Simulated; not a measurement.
# Cu2Sc2O4, BLYP: a self-consistent calculation at fixed positions

Program: an electronic-structure code (development build), plane waves with its own PAW datasets. The cell matches entry 4000163 of the Crystallography Open Database, at 1.010 times its volume per atom.

## Input

Lengths are in Å, energies in eV and positions fractional. Keys for the starting density, mixing and convergence are left out.

```yaml
crystal:
  lattice:
    - [3.22998651, 0.0, 0.0]
    - [-1.61499326, 2.7972512, 0.0]
    - [0.0, 0.0, 11.44327757]
  atoms:
    - { symbol: Cu, position: [0.3333, 0.6667, 0.25] }
    - { symbol: Cu, position: [0.6666, 0.3333, 0.75] }
    - { symbol: Sc, position: [0.0, 0.0, 0.0] }
    - { symbol: Sc, position: [0.0, 0.0, 0.5] }
    - { symbol: O, position: [0.3333, 0.6667, 0.08955] }
    - { symbol: O, position: [0.6666, 0.3333, 0.58955] }
    - { symbol: O, position: [0.3333, 0.6667, 0.41045] }
    - { symbol: O, position: [0.6667, 0.3334, 0.91045] }
kpoints:
  mp_grid: { grid: [6, 6, 2], shift: [0.0, 0.0, 0.5] }
magnetization:
  spin_polarized: false
scf:
  occupations: { method: fermi_dirac }
  lower_state_search: "off"
hamiltonian:
  pseudopotentials: { kind: paw }
  xc: blyp
basis:
  ecutwfc: 420
```

## Result

- Free energy: -19839.7531 eV per cell, -2479.9691 eV per atom (its zero depends on the PAW datasets)
- Energy extrapolated to zero smearing: -19839.7531 eV per cell
- Valence electrons: 84
- k-points at the start of the run: 36
- Spin: not polarised

Electrons near each atom are the smooth valence density's integral over a sphere (radii in Å: Cu 1.40, Sc 1.40, O 0.95). The spheres may overlap, only waves up to 11 Å⁻¹ are summed, and the values aren't ionic charges.

| Atom | Electrons |
|---|---|
| Cu 1 | 19.00 |
| Cu 2 | 19.00 |
| Sc 3 | 9.92 |
| Sc 4 | 9.93 |
| O 5 | 5.78 |
| O 6 | 5.78 |
| O 7 | 5.78 |
| O 8 | 5.78 |

Long-wave Fourier components of the smooth valence density, as its integral over the cell times exp(-iG·r), in electrons:

| h k l | d, Å | Re | Im |
|---|---|---|---|
| 0 0 2 | 5.722 | -7.13 | 0.00 |
| 0 0 4 | 2.861 | 29.8 | 0.00 |
| 0 1 0 | 2.797 | -10.9 | 0.00 |
| 1 -1 0 | 2.797 | -10.9 | -0.01 |
| 1 0 0 | 2.797 | -10.9 | -0.01 |
| 0 1 1 | 2.717 | 31.8 | 0.00 |
| 0 1 -1 | 2.717 | -31.8 | 0.00 |
| 1 -1 1 | 2.717 | 31.8 | 0.01 |
| 1 -1 -1 | 2.717 | -31.8 | -0.01 |
| 1 0 1 | 2.717 | -31.8 | -0.01 |
| 1 0 -1 | 2.717 | 31.8 | 0.01 |
| 0 1 2 | 2.513 | 20.6 | 0.00 |
| 0 1 -2 | 2.513 | 20.6 | 0.00 |
| 1 -1 2 | 2.513 | 20.6 | 0.00 |

This state isn't known to be the ground state.
